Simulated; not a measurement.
# Bi4Tl2O8, a composed functional: a self-consistent calculation at fixed positions

Program: an electronic-structure code (development build), plane waves with its own PAW datasets. The cell is a known structure type with other elements put in, at an estimated volume. It was generated, and needn't be a real material.

## Input

Lengths are in Å, energies in eV and positions fractional. Keys for the starting density, mixing and convergence are left out.

```yaml
crystal:
  lattice:
    - [0.0, 0.0, 6.099566]
    - [4.450546, -4.450546, 3.049783]
    - [4.450546, 4.450546, -3.049783]
  atoms:
    - { symbol: Bi, position: [0.3222, 0.8556, 0.5] }
    - { symbol: Bi, position: [0.1778, 0.5, 0.8556] }
    - { symbol: Bi, position: [0.6778, 0.1444, 0.5] }
    - { symbol: Bi, position: [0.8222, 0.5, 0.1444] }
    - { symbol: Tl, position: [0.1699, 0.0, 0.0] }
    - { symbol: Tl, position: [0.6699, 0.0, 0.0] }
    - { symbol: O, position: [0.248, 0.112, 0.308] }
    - { symbol: O, position: [0.36, 0.692, 0.112] }
    - { symbol: O, position: [0.052, 0.888, 0.692] }
    - { symbol: O, position: [0.94, 0.308, 0.888] }
    - { symbol: O, position: [0.748, 0.692, 0.888] }
    - { symbol: O, position: [0.86, 0.888, 0.308] }
    - { symbol: O, position: [0.552, 0.308, 0.112] }
    - { symbol: O, position: [0.44, 0.112, 0.692] }
kpoints:
  mp_grid: { grid: [4, 3, 3], shift: [0.0, 0.0, 0.0] }
magnetization:
  spin_polarized: false
scf:
  occupations: { method: fermi_dirac }
  lower_state_search: "off"
hamiltonian:
  pseudopotentials: { kind: paw }
  xc: { exchange: { rpw86: 0.29, slater: 0.71 }, correlation: pbesol }
basis:
  ecutwfc: 420
```

## Result

- Free energy: -75438.1227 eV per cell, -5388.4373 eV per atom (its zero depends on the PAW datasets)
- Energy extrapolated to zero smearing: -75438.0134 eV per cell
- Valence electrons: 134
- k-points at the start of the run: 14
- Spin: not polarised

Electrons near each atom are the smooth valence density's integral over a sphere (radii in Å: Bi 1.40, Tl 1.40, O 0.95). The spheres may overlap, only waves up to 11 Å⁻¹ are summed, and the values aren't ionic charges.

| Atom | Electrons |
|---|---|
| Bi 1 | 12.68 |
| Bi 2 | 12.68 |
| Bi 3 | 12.68 |
| Bi 4 | 12.68 |
| Tl 5 | 11.81 |
| Tl 6 | 11.81 |
| O 7 | 5.59 |
| O 8 | 5.59 |
| O 9 | 5.59 |
| O 10 | 5.59 |
| O 11 | 5.59 |
| O 12 | 5.59 |
| O 13 | 5.59 |
| O 14 | 5.59 |

Long-wave Fourier components of the smooth valence density, as its integral over the cell times exp(-iG·r), in electrons:

| h k l | d, Å | Re | Im |
|---|---|---|---|
| 0 0 1 | 6.294 | 21.5 | 0.00 |
| 0 1 0 | 6.294 | 21.5 | 0.00 |
| 0 1 1 | 4.450 | -19.0 | 0.00 |
| 0 1 -1 | 4.450 | -19.0 | 0.00 |
| 1 0 1 | 3.334 | 17.4 | 9.82 |
| 1 0 -2 | 3.334 | -17.4 | -9.82 |
| 1 1 1 | 3.334 | -17.4 | -9.82 |
| 1 2 0 | 3.334 | 17.4 | 9.82 |
| 1 -1 0 | 3.334 | -17.4 | -9.82 |
| 1 -1 -1 | 3.334 | 17.4 | 9.82 |
| 1 1 -2 | 3.334 | 17.4 | 9.82 |
| 1 2 -1 | 3.334 | -17.4 | -9.82 |
| 0 0 2 | 3.147 | 16.0 | 0.00 |
| 0 2 0 | 3.147 | 16.0 | 0.00 |

This state isn't known to be the ground state.
